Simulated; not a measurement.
# SiAg2O2, PBEsol: a self-consistent calculation at fixed positions

Program: an electronic-structure code (development build), plane waves with its own PAW datasets. The cell is a known structure type with other elements put in, at an estimated volume. It was generated, and needn't be a real material.

## Input

Lengths are in Å, energies in eV and positions fractional. Keys for the starting density, mixing and convergence are left out.

```yaml
crystal:
  lattice:
    - [2.960702, 0.0, 0.0]
    - [-1.480351, 2.564045, 0.0]
    - [-1.480351, 0.854682, 8.123933]
  atoms:
    - { symbol: Si, position: [0.0, 0.0, 0.0] }
    - { symbol: Ag, position: [0.21395, 0.78605, 0.64185] }
    - { symbol: Ag, position: [0.78605, 0.21395, 0.35815] }
    - { symbol: O, position: [0.37589, 0.62411, 0.12767] }
    - { symbol: O, position: [0.62411, 0.37589, 0.87233] }
kpoints:
  mp_grid: { grid: [7, 7, 3], shift: [0.0, 0.0, 0.5] }
magnetization:
  spin_polarized: false
scf:
  occupations: { method: fermi_dirac }
  lower_state_search: "off"
hamiltonian:
  pseudopotentials: { kind: paw }
  xc: pbesol
basis:
  ecutwfc: 420
```

## Result

- Free energy: -16786.8684 eV per cell, -3357.3737 eV per atom (its zero depends on the PAW datasets)
- Energy extrapolated to zero smearing: -16786.8483 eV per cell
- Valence electrons: 54
- k-points at the start of the run: 44
- Spin: not polarised

Electrons near each atom are the smooth valence density's integral over a sphere (radii in Å: Si 1.40, Ag 1.40, O 0.95). The spheres may overlap, only waves up to 11 Å⁻¹ are summed, and the values aren't ionic charges.

| Atom | Electrons |
|---|---|
| Si 1 | 4.03 |
| Ag 2 | 18.05 |
| Ag 3 | 18.05 |
| O 4 | 5.66 |
| O 5 | 5.66 |

Long-wave Fourier components of the smooth valence density, as its integral over the cell times exp(-iG·r), in electrons:

| h k l | d, Å | Re | Im |
|---|---|---|---|
| 0 0 1 | 8.124 | -11.3 | 0.00 |
| 0 0 2 | 4.062 | -4.76 | 0.00 |
| 0 0 3 | 2.708 | 15.4 | 0.00 |
| 0 1 0 | 2.550 | -0.11 | 0.00 |
| 1 0 0 | 2.550 | -0.11 | 0.00 |
| 1 -1 -1 | 2.550 | -0.11 | 0.00 |
| 0 1 1 | 2.509 | -19.0 | 0.00 |
| 1 0 -1 | 2.509 | -19.0 | 0.00 |
| 1 -1 0 | 2.509 | -19.0 | 0.00 |
| 0 1 -1 | 2.363 | 5.64 | 0.00 |
| 1 0 1 | 2.363 | 5.64 | 0.00 |
| 1 -1 -2 | 2.363 | 5.64 | 0.00 |
| 0 1 2 | 2.269 | 23.0 | 0.00 |
| 1 0 -2 | 2.269 | 23.0 | 0.00 |

This state isn't known to be the ground state.
